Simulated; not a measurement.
# N2Rb2, a composed functional: a self-consistent calculation at fixed positions

Program: an electronic-structure code (development build), plane waves with its own PAW datasets. The cell is a known structure type with other elements put in, then strained and with its atoms displaced. It was generated, and needn't be a real material.

## Input

Lengths are in Å, energies in eV and positions fractional. Keys for the starting density, mixing and convergence are left out.

```yaml
crystal:
  lattice:
    - [3.942093, 2.38642, -0.000743]
    - [3.930309, -2.366988, -0.001729]
    - [1.111758, -2.375602, -7.937858]
  atoms:
    - { symbol: "N", position: [0.287778, 0.518563, 0.755133] }
    - { symbol: "N", position: [0.747419, 0.512555, 0.252431] }
    - { symbol: Rb, position: [0.997102, 0.023802, 0.985869] }
    - { symbol: Rb, position: [0.500868, 0.989585, 0.508016] }
kpoints:
  mp_grid: { grid: [5, 5, 3], shift: [0.0, 0.5, 0.0] }
magnetization:
  spin_polarized: false
scf:
  occupations: { method: fermi_dirac }
  lower_state_search: "off"
hamiltonian:
  pseudopotentials: { kind: paw }
  xc: { exchange: r2scan, correlation: pbesol }
basis:
  ecutwfc: 500
```

## Result

- Free energy: -7332.2565 eV per cell, -1833.0641 eV per atom (its zero depends on the PAW datasets)
- Energy extrapolated to zero smearing: -7331.9615 eV per cell
- Valence electrons: 28
- k-points at the start of the run: 38
- Spin: not polarised

Electrons near each atom are the smooth valence density's integral over a sphere (radii in Å: N 1.02, Rb 1.40). The spheres may overlap, only waves up to 11 Å⁻¹ are summed, and the values aren't ionic charges.

| Atom | Electrons |
|---|---|
| N 1 | 4.28 |
| N 2 | 4.25 |
| Rb 3 | 7.45 |
| Rb 4 | 7.45 |

Long-wave Fourier components of the smooth valence density, as its integral over the cell times exp(-iG·r), in electrons:

| h k l | d, Å | Re | Im |
|---|---|---|---|
| 0 0 1 | 7.937 | 0.07 | 1.09 |
| 1 0 0 | 4.011 | -1.05 | 0.23 |
| 0 1 1 | 3.994 | -0.24 | -0.41 |
| 0 0 2 | 3.969 | 2.82 | 0.81 |
| 1 1 0 | 3.897 | 1.13 | -1.27 |
| 1 0 -1 | 3.873 | 2.89 | 0.56 |
| 0 1 0 | 3.857 | 2.77 | 0.33 |
| 1 1 1 | 3.710 | 2.93 | 1.62 |
| 1 0 1 | 3.344 | 16.7 | -0.74 |
| 0 1 2 | 3.335 | 16.7 | -1.10 |
| 1 1 -1 | 3.320 | 16.4 | -1.84 |
| 1 0 -2 | 3.117 | 0.71 | -1.14 |
| 0 1 -1 | 3.108 | -0.02 | -1.52 |
| 1 1 2 | 2.998 | -1.04 | 0.62 |

This state isn't known to be the ground state.
